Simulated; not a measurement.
# Pt3Al, PBE: a self-consistent calculation at fixed positions

Program: an electronic-structure code (development build), plane waves with its own PAW datasets. The cell is a known structure type with other elements put in, at an estimated volume. It was generated, and needn't be a real material.

## Input

Lengths are in Å, energies in eV and positions fractional. Keys for the starting density, mixing and convergence are left out.

```yaml
crystal:
  lattice:
    - [3.999321, 0.0, 0.0]
    - [0.0, 3.999321, 0.0]
    - [0.0, 0.0, 3.999321]
  atoms:
    - { symbol: Pt, position: [0.0, 0.5, 0.5] }
    - { symbol: Pt, position: [0.5, 0.0, 0.5] }
    - { symbol: Pt, position: [0.5, 0.5, 0.0] }
    - { symbol: Al, position: [0.0, 0.0, 0.0] }
kpoints:
  mp_grid: { grid: [5, 5, 5], shift: [0.0, 0.0, 0.0] }
magnetization:
  spin_polarized: false
scf:
  occupations: { method: fermi_dirac }
  lower_state_search: "off"
hamiltonian:
  pseudopotentials: { kind: paw }
  xc: pbe
basis:
  ecutwfc: 420
```

## Result

- Free energy: -38109.1769 eV per cell, -9527.2942 eV per atom (its zero depends on the PAW datasets)
- Energy extrapolated to zero smearing: -38109.1319 eV per cell
- Valence electrons: 57
- k-points at the start of the run: 10
- Spin: not polarised

Electrons near each atom are the smooth valence density's integral over a sphere (radii in Å: Pt 1.40, Al 1.40). The spheres may overlap, only waves up to 11 Å⁻¹ are summed, and the values aren't ionic charges.

| Atom | Electrons |
|---|---|
| Pt 1 | 16.98 |
| Pt 2 | 16.98 |
| Pt 3 | 16.98 |
| Al 4 | 2.06 |

Long-wave Fourier components of the smooth valence density, as its integral over the cell times exp(-iG·r), in electrons:

| h k l | d, Å | Re | Im |
|---|---|---|---|
| 0 0 1 | 3.999 | -12.3 | 0.00 |
| 0 1 0 | 3.999 | -12.3 | 0.00 |
| 1 0 0 | 3.999 | -12.3 | 0.00 |
| 0 1 1 | 2.828 | -9.91 | 0.00 |
| 0 1 -1 | 2.828 | -9.91 | 0.00 |
| 1 0 1 | 2.828 | -9.91 | 0.00 |
| 1 0 -1 | 2.828 | -9.91 | 0.00 |
| 1 1 0 | 2.828 | -9.91 | 0.00 |
| 1 -1 0 | 2.828 | -9.91 | 0.00 |
| 1 1 1 | 2.309 | 23.8 | 0.00 |
| 1 1 -1 | 2.309 | 23.8 | 0.00 |
| 1 -1 1 | 2.309 | 23.8 | 0.00 |
| 1 -1 -1 | 2.309 | 23.8 | 0.00 |
| 0 0 2 | 2.000 | 18.9 | 0.00 |

This state isn't known to be the ground state.
